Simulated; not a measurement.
# Sr2GaTaO6, PBE: a self-consistent calculation at fixed positions

Program: an electronic-structure code (development build), plane waves with its own PAW datasets. The cell is disordered. It was generated, and needn't be a real material.

## Input

Lengths are in Å, energies in eV and positions fractional. Keys for the starting density, mixing and convergence are left out.

```yaml
crystal:
  lattice:
    - [4.714426, -0.524698, -0.519632]
    - [0.631799, 5.066808, 0.17183]
    - [0.613234, 1.268891, 5.669196]
  atoms:
    - { symbol: Sr, position: [0.905173, 0.39565, 0.733821] }
    - { symbol: Sr, position: [0.013226, 0.915132, 0.233664] }
    - { symbol: Ga, position: [0.349951, 0.88574, 0.651221] }
    - { symbol: Ta, position: [0.524686, 0.312067, 0.307436] }
    - { symbol: O, position: [0.384916, 0.180097, 0.830832] }
    - { symbol: O, position: [0.199884, 0.650577, 0.962663] }
    - { symbol: O, position: [0.563234, 0.728264, 0.414669] }
    - { symbol: O, position: [0.551453, 0.621356, 0.932655] }
    - { symbol: O, position: [0.884449, 0.898042, 0.758656] }
    - { symbol: O, position: [0.400221, 0.491737, 0.623894] }
kpoints:
  mp_grid: { grid: [4, 4, 3], shift: [0.5, 0.5, 0.5] }
magnetization:
  spin_polarized: false
scf:
  occupations: { method: methfessel_paxton, width: 0.1699 }
  lower_state_search: "off"
hamiltonian:
  pseudopotentials: { kind: paw }
  xc: pbe
basis:
  ecutwfc: 420
```

## Result

- Free energy: -24197.9036 eV per cell, -2419.7904 eV per atom (its zero depends on the PAW datasets)
- Energy extrapolated to zero smearing: -24197.9054 eV per cell
- Valence electrons: 82
- k-points at the start of the run: 24
- Spin: not polarised

Electrons near each atom are the smooth valence density's integral over a sphere (radii in Å: Sr 1.40, Ga 1.40, Ta 1.40, O 0.95). The spheres may overlap, only waves up to 11 Å⁻¹ are summed, and the values aren't ionic charges.

| Atom | Electrons |
|---|---|
| Sr 1 | 8.23 |
| Sr 2 | 8.12 |
| Ga 3 | 12.57 |
| Ta 4 | 10.81 |
| O 5 | 5.53 |
| O 6 | 5.53 |
| O 7 | 5.62 |
| O 8 | 5.53 |
| O 9 | 5.48 |
| O 10 | 5.60 |

Long-wave Fourier components of the smooth valence density, as its integral over the cell times exp(-iG·r), in electrons:

| h k l | d, Å | Re | Im |
|---|---|---|---|
| 0 0 1 | 5.637 | -5.54 | 14.7 |
| 0 1 0 | 4.931 | -1.22 | 8.98 |
| 1 0 0 | 4.770 | -15.5 | -8.35 |
| 0 1 1 | 4.312 | -7.97 | 0.32 |
| 1 0 -1 | 3.695 | 1.70 | -0.36 |
| 1 0 1 | 3.590 | 15.3 | -0.11 |
| 1 1 0 | 3.458 | 11.7 | -1.68 |
| 1 -1 0 | 3.400 | 3.62 | -6.23 |
| 0 1 -1 | 3.308 | 1.08 | -0.18 |
| 1 -1 -1 | 3.211 | 6.35 | 9.11 |
| 1 1 1 | 3.186 | 10.1 | 0.11 |
| 0 0 2 | 2.818 | -13.7 | 2.80 |
| 0 1 2 | 2.780 | -4.69 | 3.69 |
| 1 1 -1 | 2.755 | -8.50 | 12.1 |

This state isn't known to be the ground state.
